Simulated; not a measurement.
# Rh4Ce4B4, a composed functional: a self-consistent calculation at fixed positions

Program: an electronic-structure code (development build), plane waves with its own PAW datasets. The cell is a known structure type with other elements put in, at an estimated volume. It was generated, and needn't be a real material.

## Input

Lengths are in Å, energies in eV and positions fractional. Keys for the starting density, mixing and convergence are left out.

```yaml
crystal:
  lattice:
    - [7.021999, 0.0, 0.0]
    - [0.0, 4.222273, 0.0]
    - [0.0, 0.0, 6.730873]
  atoms:
    - { symbol: Rh, position: [0.63935, 0.25, 0.42977] }
    - { symbol: Rh, position: [0.86065, 0.75, 0.92977] }
    - { symbol: Rh, position: [0.13935, 0.25, 0.07023] }
    - { symbol: Rh, position: [0.36065, 0.75, 0.57023] }
    - { symbol: Ce, position: [0.98464, 0.25, 0.6748] }
    - { symbol: Ce, position: [0.51536, 0.75, 0.1748] }
    - { symbol: Ce, position: [0.48464, 0.25, 0.8252] }
    - { symbol: Ce, position: [0.01536, 0.75, 0.3252] }
    - { symbol: B, position: [0.30369, 0.25, 0.39051] }
    - { symbol: B, position: [0.19631, 0.75, 0.89051] }
    - { symbol: B, position: [0.80369, 0.25, 0.10949] }
    - { symbol: B, position: [0.69631, 0.75, 0.60949] }
kpoints:
  mp_grid: { grid: [3, 4, 3], shift: [0.5, 0.5, 0.5] }
magnetization:
  spin_polarized: false
scf:
  occupations: { method: fermi_dirac }
  lower_state_search: "off"
hamiltonian:
  pseudopotentials: { kind: paw }
  xc: { exchange: pbe, correlation: lyp }
basis:
  ecutwfc: 420
```

## Result

- Free energy: -52505.9522 eV per cell, -4375.4960 eV per atom (its zero depends on the PAW datasets)
- Energy extrapolated to zero smearing: -52505.6834 eV per cell
- Valence electrons: 128
- k-points at the start of the run: 8
- Spin: not polarised

Electrons near each atom are the smooth valence density's integral over a sphere (radii in Å: Rh 1.40, Ce 1.40, B 1.15). The spheres may overlap, only waves up to 11 Å⁻¹ are summed, and the values aren't ionic charges.

| Atom | Electrons |
|---|---|
| Rh 1 | 16.37 |
| Rh 2 | 16.37 |
| Rh 3 | 16.37 |
| Rh 4 | 16.37 |
| Ce 5 | 9.53 |
| Ce 6 | 9.53 |
| Ce 7 | 9.53 |
| Ce 8 | 9.53 |
| B 9 | 2.54 |
| B 10 | 2.54 |
| B 11 | 2.54 |
| B 12 | 2.54 |

Long-wave Fourier components of the smooth valence density, as its integral over the cell times exp(-iG·r), in electrons:

| h k l | d, Å | Re | Im |
|---|---|---|---|
| 1 0 1 | 4.859 | 20.4 | 0.00 |
| 1 0 -1 | 4.859 | 20.4 | 0.00 |
| 0 1 1 | 3.577 | -4.14 | 0.00 |
| 0 1 -1 | 3.577 | 4.14 | 0.00 |
| 2 0 0 | 3.511 | 8.65 | 0.00 |
| 0 0 2 | 3.365 | 18.1 | 0.00 |
| 1 1 1 | 3.187 | -27.8 | 0.00 |
| 1 1 -1 | 3.187 | -27.8 | 0.00 |
| 1 -1 1 | 3.187 | 27.8 | 0.00 |
| 1 -1 -1 | 3.187 | 27.8 | 0.00 |
| 2 0 1 | 3.113 | -19.7 | 0.00 |
| 2 0 -1 | 3.113 | 19.7 | 0.00 |
| 1 0 2 | 3.035 | -19.0 | 0.00 |
| 1 0 -2 | 3.035 | 19.0 | 0.00 |

This state isn't known to be the ground state.
